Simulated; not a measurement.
# V2C, r2SCAN: a self-consistent calculation at fixed positions

Program: an electronic-structure code (development build), plane waves with its own PAW datasets. The cell is a crystal's, with a point defect. It was generated, and needn't be a real material.

## Input

Lengths are in Å, energies in eV and positions fractional. Keys for the starting density, mixing and convergence are left out.

```yaml
crystal:
  lattice:
    - [-2.012436, 4.117838, 2.062754]
    - [2.098817, 0.019189, 2.110757]
    - [2.083396, 2.077094, 0.03461]
  atoms:
    - { symbol: V, position: [0.01668, 0.949666, 0.039453] }
    - { symbol: V, position: [0.466462, 0.50399, 0.967904] }
    - { symbol: C, position: [0.265403, 0.760262, 0.461654] }
kpoints:
  mp_grid: { grid: [4, 7, 7], shift: [0.5, 0.0, 0.0] }
magnetization:
  spin_polarized: false
scf:
  occupations: { method: fermi_dirac, width: 0.1153 }
  lower_state_search: "off"
hamiltonian:
  pseudopotentials: { kind: paw }
  xc: r2scan
basis:
  ecutwfc: 500
```

## Result

- Free energy: -6086.6784 eV per cell, -2028.8928 eV per atom (its zero depends on the PAW datasets)
- Energy extrapolated to zero smearing: -6086.6233 eV per cell
- Valence electrons: 30
- k-points at the start of the run: 98
- Spin: not polarised

Electrons near each atom are the smooth valence density's integral over a sphere (radii in Å: V 1.40, C 1.06). The spheres may overlap, only waves up to 11 Å⁻¹ are summed, and the values aren't ionic charges.

| Atom | Electrons |
|---|---|
| V 1 | 12.60 |
| V 2 | 12.93 |
| C 3 | 4.29 |

Long-wave Fourier components of the smooth valence density, as the integral over the cell of the density times exp(-iG·r), in electrons:

| h k l | d, Å | Re | Im |
|---|---|---|---|
| 1 0 0 | 4.725 | -0.14 | -6.57 |
| 0 1 1 | 2.526 | 0.40 | -2.68 |
| 0 1 0 | 2.519 | -0.25 | 4.36 |
| 1 0 1 | 2.490 | -0.16 | -3.49 |
| 1 1 1 | 2.429 | 11.5 | 2.22 |
| 1 -1 0 | 2.399 | 11.1 | -1.14 |
| 0 0 1 | 2.376 | 11.5 | -0.73 |
| 2 0 0 | 2.362 | 11.0 | 1.72 |
| 1 1 0 | 2.081 | 13.1 | 2.10 |
| 1 -1 -1 | 2.069 | 13.0 | -1.20 |
| 2 0 1 | 2.063 | 11.2 | 0.89 |
| 2 1 1 | 1.918 | 0.94 | -2.78 |
| 2 -1 0 | 1.891 | -0.06 | -3.97 |
| 1 0 -1 | 1.881 | 0.35 | 1.57 |

This state isn't known to be the ground state.
